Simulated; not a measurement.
# Pt5Sn8, a composed functional: a self-consistent calculation at fixed positions

Program: an electronic-structure code (development build), plane waves with its own PAW datasets. The system is an isolated atom, molecule or cluster in a periodic box.

## Input

Lengths are in Å, energies in eV and positions fractional. Keys for the starting density, mixing and convergence are left out.

```yaml
crystal:
  lattice:
    - [17.157539, 0.0, 0.0]
    - [0.0, 16.69085, 0.0]
    - [0.0, 0.0, 16.424645]
  atoms:
    - { symbol: Pt, position: [0.537583554, 0.445861717, 0.534097199] }
    - { symbol: Sn, position: [0.433693913, 0.336603357, 0.466020035] }
    - { symbol: Sn, position: [0.513904677, 0.59621342, 0.463307468] }
    - { symbol: Sn, position: [0.688305641, 0.401869621, 0.51090825] }
    - { symbol: Sn, position: [0.632159539, 0.564424033, 0.599253042] }
    - { symbol: Sn, position: [0.512854696, 0.457260429, 0.705592298] }
    - { symbol: Sn, position: [0.560996958, 0.28971214, 0.609771238] }
    - { symbol: Pt, position: [0.53758295, 0.589083515, 0.294407702] }
    - { symbol: Sn, position: [0.565789362, 0.443188539, 0.368349633] }
    - { symbol: Sn, position: [0.384209462, 0.491879404, 0.56010867] }
    - { symbol: Pt, position: [0.61088546, 0.71028786, 0.53737622] }
    - { symbol: Pt, position: [0.718168095, 0.394406371, 0.336575232] }
    - { symbol: Pt, position: [0.281831905, 0.387675546, 0.489776217] }
kpoints:
  mp_grid: { grid: [1, 1, 1], shift: [0.0, 0.0, 0.0] }
magnetization:
  spin_polarized: false
scf:
  occupations: { method: fermi_dirac, width: 0.0241 }
  lower_state_search: "off"
hamiltonian:
  pseudopotentials: { kind: paw }
  xc: { exchange: { rpw86: 0.52, pbe: 0.48 }, correlation: pbe }
basis:
  ecutwfc: 420
```

## Result

- Free energy: -111206.9653 eV per cell, -8554.3819 eV per atom (its zero depends on the PAW datasets)
- Energy extrapolated to zero smearing: -111206.9329 eV per cell
- Valence electrons: 202
- k-points at the start of the run: 1
- Spin: not polarised

Electrons near each atom are the smooth valence density's integral over a sphere (radii in Å: Pt 1.40, Sn 1.40). The spheres may overlap, only waves up to 11 Å⁻¹ are summed, and the values aren't ionic charges.

| Atom | Electrons |
|---|---|
| Pt 1 | 17.13 |
| Sn 2 | 12.10 |
| Sn 3 | 12.14 |
| Sn 4 | 12.09 |
| Sn 5 | 12.16 |
| Sn 6 | 12.05 |
| Sn 7 | 12.04 |
| Pt 8 | 16.70 |
| Sn 9 | 12.14 |
| Sn 10 | 12.12 |
| Pt 11 | 16.73 |
| Pt 12 | 16.67 |
| Pt 13 | 16.72 |

Long-wave Fourier components of the smooth valence density, as its integral over the cell times exp(-iG·r), in electrons:

| h k l | d, Å | Re | Im |
|---|---|---|---|
| 1 0 0 | 17.157 | -145 | 40.7 |
| 0 1 0 | 16.691 | -149 | -30.5 |
| 0 0 1 | 16.425 | -154 | -5.80 |
| 1 1 0 | 11.964 | 98.4 | -15.6 |
| 1 -1 0 | 11.964 | 114 | -37.0 |
| 1 0 1 | 11.865 | 117 | -26.1 |
| 1 0 -1 | 11.865 | 97.9 | -20.9 |
| 0 1 1 | 11.707 | 111 | 33.7 |
| 0 1 -1 | 11.707 | 108 | 17.3 |
| 1 1 1 | 9.670 | -85.7 | -5.41 |
| 1 1 -1 | 9.670 | -42.7 | 11.7 |
| 1 -1 1 | 9.670 | -88.5 | 29.0 |
| 1 -1 -1 | 9.670 | -86.7 | 17.4 |
| 2 0 0 | 8.579 | 44.9 | -54.1 |

This state isn't known to be the ground state.
